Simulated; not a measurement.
# Pd4K2O6Sn, r2SCAN: a self-consistent calculation at fixed positions

Program: an electronic-structure code (development build), plane waves with its own PAW datasets. The cell is a crystal's, with a point defect. It was generated, and needn't be a real material.

## Input

Lengths are in Å, energies in eV and positions fractional. Keys for the starting density, mixing and convergence are left out.

```yaml
crystal:
  lattice:
    - [3.320176, 5.579118, -0.094803]
    - [-3.087745, 5.444924, -0.085917]
    - [-3.17438, 1.662706, 6.341961]
  atoms:
    - { symbol: Pd, position: [0.003995, 0.46829, 0.019399] }
    - { symbol: Pd, position: [0.500354, 0.049926, 0.965387] }
    - { symbol: Pd, position: [0.476965, 0.510661, 0.992639] }
    - { symbol: Pd, position: [0.988057, 0.998751, 0.977502] }
    - { symbol: K, position: [0.129296, 0.635893, 0.520891] }
    - { symbol: K, position: [0.792989, 0.394085, 0.464999] }
    - { symbol: O, position: [0.11022, 0.755287, 0.847766] }
    - { symbol: O, position: [0.113504, 0.324749, 0.829437] }
    - { symbol: O, position: [0.60045, 0.299728, 0.869037] }
    - { symbol: O, position: [0.865646, 0.243092, 0.159322] }
    - { symbol: O, position: [0.405933, 0.687368, 0.17212] }
    - { symbol: O, position: [0.903726, 0.735438, 0.154145] }
    - { symbol: Sn, position: [0.443661, 0.039761, 0.395322] }
kpoints:
  mp_grid: { grid: [4, 4, 3], shift: [0.0, 0.5, 0.0] }
magnetization:
  spin_polarized: false
scf:
  occupations: { method: fermi_dirac, width: 0.0243 }
  lower_state_search: "off"
hamiltonian:
  pseudopotentials: { kind: paw }
  xc: r2scan
basis:
  ecutwfc: 500
```

## Result

- Free energy: -40468.1720 eV per cell, -3112.9363 eV per atom (its zero depends on the PAW datasets)
- Energy extrapolated to zero smearing: -40468.1624 eV per cell
- Valence electrons: 140
- k-points at the start of the run: 24
- Spin: not polarised

Electrons near each atom are the smooth valence density's integral over a sphere (radii in Å: Pd 1.40, K 1.40, O 0.95, Sn 1.40). The spheres may overlap, only waves up to 11 Å⁻¹ are summed, and the values aren't ionic charges.

| Atom | Electrons |
|---|---|
| Pd 1 | 17.53 |
| Pd 2 | 17.38 |
| Pd 3 | 17.97 |
| Pd 4 | 17.40 |
| K 5 | 7.91 |
| K 6 | 7.88 |
| O 7 | 5.64 |
| O 8 | 5.64 |
| O 9 | 5.82 |
| O 10 | 5.57 |
| O 11 | 5.56 |
| O 12 | 5.59 |
| Sn 13 | 11.97 |

Long-wave Fourier components of the smooth valence density, as its integral over the cell times exp(-iG·r), in electrons:

| h k l | d, Å | Re | Im |
|---|---|---|---|
| 0 0 1 | 6.365 | 58.0 | -4.28 |
| 1 0 0 | 5.381 | 3.89 | -3.42 |
| 1 1 0 | 5.338 | 1.36 | 6.87 |
| 0 1 1 | 5.209 | 2.57 | -6.35 |
| 1 0 -1 | 4.896 | -1.12 | -2.92 |
| 0 1 0 | 4.755 | -6.06 | -7.66 |
| 1 1 1 | 4.703 | 0.98 | 11.7 |
| 1 1 -1 | 3.668 | 19.5 | 2.53 |
| 1 0 1 | 3.611 | 10.7 | 4.24 |
| 0 1 2 | 3.561 | 8.53 | 11.0 |
| 2 1 0 | 3.244 | 8.07 | 5.60 |
| 1 -1 -1 | 3.202 | 9.89 | 3.18 |
| 1 0 -2 | 3.190 | -5.58 | 14.9 |
| 0 0 2 | 3.183 | 47.1 | 16.1 |

This state isn't known to be the ground state.
